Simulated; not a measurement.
# Nd2, PBE: a self-consistent calculation at fixed positions

Program: an electronic-structure code (development build), plane waves with its own PAW datasets. The cell is a known structure type with other elements put in, then strained and with its atoms displaced. It was generated, and needn't be a real material.

## Input

Lengths are in Å, energies in eV and positions fractional. Keys for the starting density, mixing and convergence are left out.

```yaml
crystal:
  lattice:
    - [3.1143, 0.006909, -0.015456]
    - [1.550046, -3.312183, 0.013398]
    - [0.026834, 0.035671, -5.497501]
  atoms:
    - { symbol: Nd, position: [0.114157, 0.787038, 0.761134] }
    - { symbol: Nd, position: [0.832977, 0.274407, 0.254904] }
kpoints:
  mp_grid: { grid: [6, 5, 4], shift: [0.5, 0.0, 0.5] }
magnetization:
  spin_polarized: false
scf:
  occupations: { method: fermi_dirac }
  lower_state_search: "off"
hamiltonian:
  pseudopotentials: { kind: paw }
  xc: pbe
basis:
  ecutwfc: 420
```

## Result

- Free energy: -14659.0387 eV per cell, -7329.5193 eV per atom (its zero depends on the PAW datasets)
- Energy extrapolated to zero smearing: -14658.6317 eV per cell
- Valence electrons: 28
- k-points at the start of the run: 60
- Spin: not polarised

Electrons near each atom are the smooth valence density's integral over a sphere (radii in Å: Nd 1.40). The spheres may overlap, only waves up to 11 Å⁻¹ are summed, and the values aren't ionic charges.

| Atom | Electrons |
|---|---|
| Nd 1 | 11.73 |
| Nd 2 | 11.73 |

Long-wave Fourier components of the smooth valence density, as its integral over the cell times exp(-iG·r), in electrons:

| h k l | d, Å | Re | Im |
|---|---|---|---|
| 0 0 1 | 5.497 | 0.43 | -0.02 |
| 0 1 0 | 3.315 | 0.58 | -0.11 |
| 0 1 -1 | 2.855 | 12.0 | -1.73 |
| 1 0 0 | 2.823 | 7.51 | 1.26 |
| 0 1 1 | 2.823 | -11.6 | 2.88 |
| 1 1 0 | 2.814 | 9.51 | -0.26 |
| 0 0 2 | 2.748 | -11.5 | 1.16 |
| 1 0 1 | 2.526 | 7.88 | 0.92 |
| 1 1 1 | 2.508 | -5.84 | 0.45 |
| 1 1 -1 | 2.502 | 6.16 | 0.14 |
| 1 0 -1 | 2.497 | -7.35 | -1.62 |
| 0 1 2 | 2.103 | -0.52 | 0.16 |
| 1 0 2 | 1.984 | -3.74 | -0.24 |
| 1 1 2 | 1.970 | -4.96 | 0.64 |

This state isn't known to be the ground state.
